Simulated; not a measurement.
# Pt4Cs2Cd8, PBE: a self-consistent calculation at fixed positions

Program: an electronic-structure code (development build), plane waves with its own PAW datasets. The cell is a known structure type with other elements put in, then strained and with its atoms displaced. It was generated, and needn't be a real material.

## Input

Lengths are in Å, energies in eV and positions fractional. Keys for the starting density, mixing and convergence are left out.

```yaml
crystal:
  lattice:
    - [8.708636, 0.089363, -0.096931]
    - [0.089363, 8.637017, -0.133005]
    - [-0.051666, -0.070895, 4.591763]
  atoms:
    - { symbol: Pt, position: [0.273791, 0.232444, 0.973772] }
    - { symbol: Pt, position: [0.232905, 0.755476, 0.457227] }
    - { symbol: Pt, position: [0.735925, 0.707164, 0.999107] }
    - { symbol: Pt, position: [0.779714, 0.214845, 0.561422] }
    - { symbol: Cs, position: [0.019723, 0.979164, 0.945579] }
    - { symbol: Cs, position: [0.511051, 0.483395, 0.504628] }
    - { symbol: Cd, position: [0.81765, 0.441056, 0.963636] }
    - { symbol: Cd, position: [0.085987, 0.378966, 0.481361] }
    - { symbol: Cd, position: [0.114252, 0.596428, 0.045886] }
    - { symbol: Cd, position: [0.952276, 0.66479, 0.537984] }
    - { symbol: Cd, position: [0.305987, 0.072708, 0.474925] }
    - { symbol: Cd, position: [0.567902, 0.201145, 0.026072] }
    - { symbol: Cd, position: [0.676976, 0.917243, 0.517672] }
    - { symbol: Cd, position: [0.432741, 0.825427, 0.968945] }
kpoints:
  mp_grid: { grid: [2, 2, 4], shift: [0.5, 0.0, 0.5] }
magnetization:
  spin_polarized: false
scf:
  occupations: { method: fermi_dirac }
  lower_state_search: "off"
hamiltonian:
  pseudopotentials: { kind: paw }
  xc: pbe
basis:
  ecutwfc: 420
```

## Result

- Free energy: -127468.8122 eV per cell, -9104.9152 eV per atom (its zero depends on the PAW datasets)
- Energy extrapolated to zero smearing: -127468.7384 eV per cell
- Valence electrons: 250
- k-points at the start of the run: 8
- Spin: not polarised

Electrons near each atom are the smooth valence density's integral over a sphere (radii in Å: Pt 1.40, Cs 1.40, Cd 1.40). The spheres may overlap, only waves up to 11 Å⁻¹ are summed, and the values aren't ionic charges.

| Atom | Electrons |
|---|---|
| Pt 1 | 16.94 |
| Pt 2 | 16.98 |
| Pt 3 | 16.99 |
| Pt 4 | 16.87 |
| Cs 5 | 6.74 |
| Cs 6 | 6.73 |
| Cd 7 | 18.96 |
| Cd 8 | 18.71 |
| Cd 9 | 18.90 |
| Cd 10 | 18.90 |
| Cd 11 | 18.79 |
| Cd 12 | 18.76 |
| Cd 13 | 18.69 |
| Cd 14 | 18.68 |

Long-wave Fourier components of the smooth valence density, as its integral over the cell times exp(-iG·r), in electrons:

| h k l | d, Å | Re | Im |
|---|---|---|---|
| 1 0 0 | 8.706 | 7.86 | -0.55 |
| 0 1 0 | 8.633 | -7.14 | 7.07 |
| 1 1 0 | 6.192 | -48.4 | 2.13 |
| 1 -1 0 | 6.069 | -48.8 | -18.4 |
| 0 0 1 | 4.589 | 0.32 | 6.82 |
| 2 0 0 | 4.353 | -32.6 | -9.70 |
| 0 2 0 | 4.316 | -36.5 | -10.3 |
| 0 1 -1 | 4.104 | -22.4 | -3.67 |
| 1 0 -1 | 4.097 | -7.85 | 6.95 |
| 1 0 1 | 4.024 | -40.2 | 9.64 |
| 0 1 1 | 4.002 | -16.8 | 1.08 |
| 2 1 0 | 3.918 | -17.3 | 19.0 |
| 1 2 0 | 3.898 | 3.48 | -7.64 |
| 2 -1 0 | 3.856 | -15.1 | -1.22 |

This state isn't known to be the ground state.
